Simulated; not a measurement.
# Si4Pr, PBE: a self-consistent calculation at fixed positions

Program: an electronic-structure code (development build), plane waves with its own PAW datasets. The cell is a crystal's, with a point defect. It was generated, and needn't be a real material.

## Input

Lengths are in Å, energies in eV and positions fractional. Keys for the starting density, mixing and convergence are left out.

```yaml
crystal:
  lattice:
    - [-0.01632, 4.014419, 0.077192]
    - [4.069827, -0.01632, -0.097245]
    - [2.186991, 1.871854, -6.78604]
  atoms:
    - { symbol: Si, position: [0.416176, 0.397878, 0.159319] }
    - { symbol: Si, position: [0.180473, 0.712277, 0.672847] }
    - { symbol: Si, position: [0.330302, 0.814141, 0.329043] }
    - { symbol: Si, position: [0.598121, 0.585284, 0.81959] }
    - { symbol: Pr, position: [0.752538, 0.271463, 0.519633] }
kpoints:
  mp_grid: { grid: [5, 5, 3], shift: [0.0, 0.5, 0.5] }
magnetization:
  spin_polarized: false
scf:
  occupations: { method: fermi_dirac }
  lower_state_search: "off"
hamiltonian:
  pseudopotentials: { kind: paw }
  xc: pbe
basis:
  ecutwfc: 420
```

## Result

- Free energy: -9477.3231 eV per cell, -1895.4646 eV per atom (its zero depends on the PAW datasets)
- Energy extrapolated to zero smearing: -9477.1403 eV per cell
- Valence electrons: 29
- k-points at the start of the run: 38
- Spin: not polarised

Electrons near each atom are the smooth valence density's integral over a sphere (radii in Å: Si 1.40, Pr 1.40). The spheres may overlap, only waves up to 11 Å⁻¹ are summed, and the values aren't ionic charges.

| Atom | Electrons |
|---|---|
| Si 1 | 3.42 |
| Si 2 | 3.70 |
| Si 3 | 3.53 |
| Si 4 | 3.70 |
| Pr 5 | 10.56 |

Long-wave Fourier components of the smooth valence density, as its integral over the cell times exp(-iG·r), in electrons:

| h k l | d, Å | Re | Im |
|---|---|---|---|
| 0 0 1 | 6.767 | -10.6 | 1.57 |
| 0 1 1 | 3.946 | -1.58 | 4.26 |
| 1 0 0 | 3.887 | -3.08 | 4.43 |
| 0 1 0 | 3.845 | -3.68 | -4.12 |
| 1 0 1 | 3.808 | -4.01 | -4.52 |
| 0 0 2 | 3.383 | 3.17 | -1.81 |
| 0 1 2 | 3.094 | -2.25 | -5.96 |
| 1 0 -1 | 3.056 | 0.79 | -5.48 |
| 0 1 -1 | 2.952 | 0.24 | 4.98 |
| 1 0 2 | 2.943 | 1.46 | 5.31 |
| 1 -1 0 | 2.866 | -5.05 | -0.90 |
| 1 1 1 | 2.846 | -4.76 | 1.78 |
| 1 -1 -1 | 2.698 | 5.84 | 1.02 |
| 1 1 2 | 2.630 | 5.16 | -1.64 |

This state isn't known to be the ground state.
